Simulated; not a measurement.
# CuZr2Sb3, PBE +U with spin-orbit coupling: a self-consistent calculation at fixed positions

Program: an electronic-structure code (development build), plane waves with its own PAW datasets. The cell is a crystal's, with a point defect. It was generated, and needn't be a real material.

## Input

Lengths are in Å, energies in eV and positions fractional. Keys for the starting density, mixing and convergence are left out.

```yaml
crystal:
  lattice:
    - [3.938421, 0.012451, 0.010782]
    - [0.012451, 3.965162, 0.018444]
    - [0.023798, 0.040709, 8.719991]
  atoms:
    - { symbol: Cu, position: [0.01687, 0.97005, 0.006191], spin: 1, spin_axis: [0.00273, 0.00467, 0.99999] }
    - { symbol: Zr, position: [0.032767, 0.524152, 0.736095] }
    - { symbol: Sb, position: [0.479909, 0.070974, 0.274338] }
    - { symbol: Zr, position: [0.526784, 0.500931, 0.011414] }
    - { symbol: Sb, position: [0.970739, 0.469046, 0.377056] }
    - { symbol: Sb, position: [0.550339, 0.979867, 0.636812] }
kpoints:
  mp_grid: { grid: [5, 5, 2], shift: [0.5, 0.0, 0.0] }
magnetization:
  noncollinear: true
  spin_orbit: true
scf:
  occupations: { method: fermi_dirac, width: 0.0212 }
hamiltonian:
  pseudopotentials: { kind: paw_fr }
  xc: pbe
  hubbard:
    projectors: all-electron-ortho-atomic
    sites: [{ species: Cu, l: d, u_eff: 1.9 }]
basis:
  ecutwfc: 420
```

## Result

- Free energy: -34454.7643 eV per cell, -5742.4607 eV per atom (its zero depends on the PAW datasets)
- Energy extrapolated to zero smearing: -34454.7612 eV per cell
- Valence electrons: 88
- k-points at the start of the run: 50
- Spin: spinor wavefunctions, with every site's spin moment under 0.01 μB

Electrons near each atom are the smooth valence density's integral over a sphere (radii in Å: Cu 1.40, Zr 1.40, Sb 1.40). The spheres may overlap, only waves up to 11 Å⁻¹ are summed, and the values aren't ionic charges.

| Atom | Electrons |
|---|---|
| Cu 1 | 18.53 |
| Zr 2 | 10.06 |
| Sb 3 | 13.34 |
| Zr 4 | 9.97 |
| Sb 5 | 13.19 |
| Sb 6 | 13.24 |

Eigenvalues of the Hubbard occupation matrices (spin and orbital together):

- Cu 1 3d: 0.96 0.96 0.97 0.97 0.98 0.98 0.98 0.98 0.98 0.98

Long-wave Fourier components of the smooth valence density, as its integral over the cell times exp(-iG·r), in electrons:

| h k l | d, Å | Re | Im |
|---|---|---|---|
| 0 0 1 | 8.720 | 7.09 | -3.52 |
| 0 0 2 | 4.360 | 4.35 | -0.39 |
| 0 1 0 | 3.965 | 10.4 | -1.08 |
| 1 0 0 | 3.938 | 5.73 | 1.95 |
| 0 1 1 | 3.622 | 0.31 | 2.49 |
| 0 1 -1 | 3.597 | 15.7 | 5.69 |
| 1 0 1 | 3.596 | 7.82 | -1.05 |
| 1 0 -1 | 3.582 | 9.67 | -6.01 |
| 0 1 2 | 2.947 | 9.26 | -8.80 |
| 1 0 2 | 2.930 | 14.3 | 14.1 |
| 0 1 -2 | 2.920 | 0.84 | 19.2 |
| 1 0 -2 | 2.915 | 11.8 | -11.6 |
| 0 0 3 | 2.906 | 38.3 | -2.22 |
| 1 1 0 | 2.803 | -9.68 | 3.29 |

This state isn't known to be the ground state.
